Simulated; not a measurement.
# H2S4, a composed functional: a self-consistent calculation at fixed positions

Program: an electronic-structure code (development build), plane waves with its own PAW datasets. The cell is a known structure type with other elements put in, at an estimated volume, with no exact symmetry. It was generated, and needn't be a real material.

## Input

Lengths are in Å, energies in eV and positions fractional. Keys for the starting density, mixing and convergence are left out.

```yaml
crystal:
  lattice:
    - [1.47101156, 2.56056443, -0.01908386]
    - [-1.47304853, 2.56174056, -0.00440108]
    - [-0.05771708, -0.05329821, 11.64939288]
  atoms:
    - { symbol: H, position: [0.33356, 0.354851, 0.252309] }
    - { symbol: H, position: [0.665041, 0.670134, 0.752229] }
    - { symbol: S, position: [0.32614, 0.34903, 0.620273] }
    - { symbol: S, position: [0.6605, 0.674054, 0.121101] }
    - { symbol: S, position: [0.334025, 0.33746, 0.882415] }
    - { symbol: S, position: [0.68121, 0.655374, 0.381018] }
kpoints:
  mp_grid: { grid: [7, 7, 2], shift: [0.0, 0.5, 0.0] }
magnetization:
  spin_polarized: false
scf:
  occupations: { method: fermi_dirac }
  lower_state_search: "off"
hamiltonian:
  pseudopotentials: { kind: paw }
  xc: { exchange: rpw86, correlation: pbe }
basis:
  ecutwfc: 420
```

## Result

- Free energy: -3689.5310 eV per cell, -614.9218 eV per atom (its zero depends on the PAW datasets)
- Energy extrapolated to zero smearing: -3689.4441 eV per cell
- Valence electrons: 26
- k-points at the start of the run: 50
- Spin: not polarised

Electrons near each atom are the smooth valence density's integral over a sphere (radii in Å: H 0.66, S 1.32). The spheres may overlap, only waves up to 11 Å⁻¹ are summed, and the values aren't ionic charges.

| Atom | Electrons |
|---|---|
| H 1 | 0.44 |
| H 2 | 0.44 |
| S 3 | 4.88 |
| S 4 | 4.88 |
| S 5 | 4.88 |
| S 6 | 4.89 |

Long-wave Fourier components of the smooth valence density, as its integral over the cell times exp(-iG·r), in electrons:

| h k l | d, Å | Re | Im |
|---|---|---|---|
| 0 0 1 | 11.649 | 0.01 | -0.06 |
| 0 0 2 | 5.824 | -0.35 | 0.03 |
| 0 0 3 | 3.883 | 0.03 | 0.09 |
| 0 0 4 | 2.912 | -8.24 | 0.22 |
| 1 1 0 | 2.561 | -3.96 | 0.13 |
| 0 1 0 | 2.553 | -4.35 | 0.12 |
| 1 0 0 | 2.551 | -3.93 | 0.00 |
| 1 1 -1 | 2.506 | 3.32 | -0.07 |
| 1 0 -1 | 2.499 | -3.56 | -0.06 |
| 1 1 1 | 2.497 | -3.31 | 0.06 |
| 0 1 1 | 2.496 | 3.42 | -0.02 |
| 0 1 -1 | 2.492 | -3.00 | 0.04 |
| 1 0 1 | 2.486 | 3.10 | -0.07 |
| 1 1 -2 | 2.352 | 0.17 | 0.06 |

This state isn't known to be the ground state.
